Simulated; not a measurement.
# Sr2Ni2O8, a composed functional: a self-consistent calculation at fixed positions

Program: an electronic-structure code (development build), plane waves with its own PAW datasets. The cell is a known structure type with other elements put in, at an estimated volume. It was generated, and needn't be a real material.

## Input

Lengths are in Å, energies in eV and positions fractional. Keys for the starting density, mixing and convergence are left out.

```yaml
crystal:
  lattice:
    - [3.683986, 0.0, 0.0]
    - [1.841993, -6.778459, 0.0]
    - [0.0, 0.0, -5.27567]
  atoms:
    - { symbol: Sr, position: [0.34183, 0.31634, 0.95382] }
    - { symbol: Sr, position: [0.65817, 0.68366, 0.45382] }
    - { symbol: Ni, position: [0.9165, 0.167, 0.4052] }
    - { symbol: Ni, position: [0.0835, 0.833, 0.9052] }
    - { symbol: O, position: [0.8398, 0.3204, 0.687] }
    - { symbol: O, position: [0.1602, 0.6796, 0.187] }
    - { symbol: O, position: [0.0327, 0.9346, 0.5709] }
    - { symbol: O, position: [0.9673, 0.0654, 0.0709] }
    - { symbol: O, position: [0.7999, 0.4002, 0.2131] }
    - { symbol: O, position: [0.2001, 0.5998, 0.7131] }
    - { symbol: O, position: [0.4157, 0.1686, 0.387] }
    - { symbol: O, position: [0.5843, 0.8314, 0.887] }
kpoints:
  mp_grid: { grid: [5, 3, 4], shift: [0.0, 0.5, 0.0] }
magnetization:
  spin_polarized: false
scf:
  occupations: { method: fermi_dirac }
  lower_state_search: "off"
hamiltonian:
  pseudopotentials: { kind: paw }
  xc: { exchange: slater, correlation: lda }
basis:
  ecutwfc: 420
```

## Result

- Free energy: -22869.1617 eV per cell, -1905.7635 eV per atom (its zero depends on the PAW datasets)
- Energy extrapolated to zero smearing: -22868.8715 eV per cell
- Valence electrons: 104
- k-points at the start of the run: 24
- Spin: not polarised

Electrons near each atom are the smooth valence density's integral over a sphere (radii in Å: Sr 1.40, Ni 1.38, O 0.95). The spheres may overlap, only waves up to 11 Å⁻¹ are summed, and the values aren't ionic charges.

| Atom | Electrons |
|---|---|
| Sr 1 | 8.37 |
| Sr 2 | 8.37 |
| Ni 3 | 19.32 |
| Ni 4 | 19.32 |
| O 5 | 5.51 |
| O 6 | 5.51 |
| O 7 | 5.56 |
| O 8 | 5.56 |
| O 9 | 5.54 |
| O 10 | 5.54 |
| O 11 | 5.54 |
| O 12 | 5.54 |

Long-wave Fourier components of the smooth valence density, as its integral over the cell times exp(-iG·r), in electrons:

| h k l | d, Å | Re | Im |
|---|---|---|---|
| 0 1 0 | 6.779 | 11.8 | 0.00 |
| 0 1 1 | 4.163 | -16.2 | 15.6 |
| 0 1 -1 | 4.163 | 16.2 | 15.6 |
| 1 0 0 | 3.555 | 27.9 | 0.00 |
| 1 1 0 | 3.555 | 27.9 | 0.00 |
| 0 2 0 | 3.389 | -22.9 | 0.00 |
| 1 0 1 | 2.948 | 8.81 | -14.3 |
| 1 0 -1 | 2.948 | -8.81 | -14.3 |
| 1 1 1 | 2.948 | -8.81 | 14.3 |
| 1 1 -1 | 2.948 | 8.81 | 14.3 |
| 1 -1 0 | 2.855 | 0.37 | 0.00 |
| 1 2 0 | 2.855 | 0.37 | 0.00 |
| 0 2 1 | 2.852 | -20.1 | 24.0 |
| 0 2 -1 | 2.852 | 20.1 | 24.0 |

This state isn't known to be the ground state.
